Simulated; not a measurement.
# CsF2Cu3, PBE: a self-consistent calculation at fixed positions

Program: an electronic-structure code (development build), plane waves with its own PAW datasets. The cell is a known structure type with other elements put in, at an estimated volume. It was generated, and needn't be a real material.

## Input

Lengths are in Å, energies in eV and positions fractional. Keys for the starting density, mixing and convergence are left out.

```yaml
crystal:
  lattice:
    - [2.733847, 4.735158, 0.0]
    - [-2.733847, 4.735158, 0.0]
    - [0.0, 0.0, 5.667655]
  atoms:
    - { symbol: Cs, position: [0.0, 0.0, 0.5] }
    - { symbol: F, position: [0.3333, 0.3334, 0.19] }
    - { symbol: F, position: [0.6667, 0.6666, 0.81] }
    - { symbol: Cu, position: [0.5, 0.0, 0.0] }
    - { symbol: Cu, position: [0.5, 0.5, 0.0] }
    - { symbol: Cu, position: [0.0, 0.5, 0.0] }
kpoints:
  mp_grid: { grid: [4, 4, 3], shift: [0.0, 0.0, 0.0] }
magnetization:
  spin_polarized: false
scf:
  occupations: { method: fermi_dirac }
  lower_state_search: "off"
hamiltonian:
  pseudopotentials: { kind: paw }
  xc: pbe
basis:
  ecutwfc: 420
```

## Result

- Free energy: -27159.8365 eV per cell, -4526.6394 eV per atom (its zero depends on the PAW datasets)
- Energy extrapolated to zero smearing: -27159.8024 eV per cell
- Valence electrons: 80
- k-points at the start of the run: 17
- Spin: not polarised

Electrons near each atom are the smooth valence density's integral over a sphere (radii in Å: Cs 1.40, F 0.96, Cu 1.40). The spheres may overlap, only waves up to 11 Å⁻¹ are summed, and the values aren't ionic charges.

| Atom | Electrons |
|---|---|
| Cs 1 | 6.67 |
| F 2 | 6.74 |
| F 3 | 6.74 |
| Cu 4 | 18.68 |
| Cu 5 | 18.68 |
| Cu 6 | 18.68 |

Long-wave Fourier components of the smooth valence density, as its integral over the cell times exp(-iG·r), in electrons:

| h k l | d, Å | Re | Im |
|---|---|---|---|
| 0 0 1 | 5.668 | 50.9 | 0.00 |
| 0 1 0 | 4.735 | -17.6 | 0.00 |
| 1 1 0 | 4.735 | -17.6 | 0.00 |
| 1 0 0 | 4.735 | -17.6 | 0.00 |
| 0 1 1 | 3.634 | -31.3 | 0.00 |
| 0 1 -1 | 3.634 | -12.5 | 0.00 |
| 1 1 1 | 3.634 | -12.5 | 0.00 |
| 1 1 -1 | 3.634 | -31.3 | 0.00 |
| 1 0 1 | 3.634 | -31.3 | 0.00 |
| 1 0 -1 | 3.634 | -12.5 | 0.00 |
| 0 0 2 | 2.834 | 37.5 | 0.00 |
| 1 2 0 | 2.734 | -1.24 | 0.00 |
| 1 -1 0 | 2.734 | -1.24 | 0.00 |
| 2 1 0 | 2.734 | -1.24 | 0.00 |

This state isn't known to be the ground state.
